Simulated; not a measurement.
# Cu2Ce2Sn2, PBE: a self-consistent calculation at fixed positions

Program: an electronic-structure code (development build), plane waves with its own PAW datasets. The cell is strained, with displaced atoms. It was generated, and needn't be a real material.

## Input

Lengths are in Å, energies in eV and positions fractional. Keys for the starting density, mixing and convergence are left out.

```yaml
crystal:
  lattice:
    - [2.317485, 3.8901, 0.081286]
    - [-2.313528, 3.887816, 0.048642]
    - [0.056022, 0.128733, 7.91247]
  atoms:
    - { symbol: Cu, position: [0.335372, 0.357486, 0.250713] }
    - { symbol: Cu, position: [0.68364, 0.65345, 0.748005] }
    - { symbol: Ce, position: [0.020486, 0.974175, 0.991814] }
    - { symbol: Ce, position: [0.02006, 0.990966, 0.501246] }
    - { symbol: Sn, position: [0.308236, 0.327391, 0.787351] }
    - { symbol: Sn, position: [0.61935, 0.663601, 0.250864] }
kpoints:
  mp_grid: { grid: [5, 5, 3], shift: [0.0, 0.5, 0.5] }
magnetization:
  spin_polarized: false
scf:
  occupations: { method: fermi_dirac }
  lower_state_search: "off"
hamiltonian:
  pseudopotentials: { kind: paw }
  xc: pbe
basis:
  ecutwfc: 420
```

## Result

- Free energy: -38452.0517 eV per cell, -6408.6753 eV per atom (its zero depends on the PAW datasets)
- Energy extrapolated to zero smearing: -38451.7830 eV per cell
- Valence electrons: 90
- k-points at the start of the run: 38
- Spin: not polarised

Electrons near each atom are the smooth valence density's integral over a sphere (radii in Å: Cu 1.40, Ce 1.40, Sn 1.40). The spheres may overlap, only waves up to 11 Å⁻¹ are summed, and the values aren't ionic charges.

| Atom | Electrons |
|---|---|
| Cu 1 | 18.60 |
| Cu 2 | 18.51 |
| Ce 3 | 9.35 |
| Ce 4 | 9.26 |
| Sn 5 | 12.50 |
| Sn 6 | 12.49 |

Long-wave Fourier components of the smooth valence density, as its integral over the cell times exp(-iG·r), in electrons:

| h k l | d, Å | Re | Im |
|---|---|---|---|
| 0 0 1 | 7.909 | 2.60 | 0.25 |
| 1 0 0 | 3.980 | -12.6 | -3.40 |
| 0 1 0 | 3.977 | -16.0 | 1.88 |
| 0 0 2 | 3.954 | -38.0 | 5.02 |
| 1 1 0 | 3.887 | -9.59 | -1.19 |
| 1 0 1 | 3.597 | -13.4 | 3.41 |
| 0 1 1 | 3.560 | -9.87 | 0.32 |
| 0 1 -1 | 3.546 | 8.08 | -3.28 |
| 1 1 1 | 3.535 | 10.6 | -3.97 |
| 1 0 -1 | 3.514 | 12.2 | -7.78 |
| 1 1 -1 | 3.444 | -13.2 | 8.60 |
| 1 0 2 | 2.847 | 33.0 | -1.51 |
| 1 1 2 | 2.819 | 23.5 | -0.78 |
| 0 1 2 | 2.811 | 35.3 | -1.43 |

This state isn't known to be the ground state.
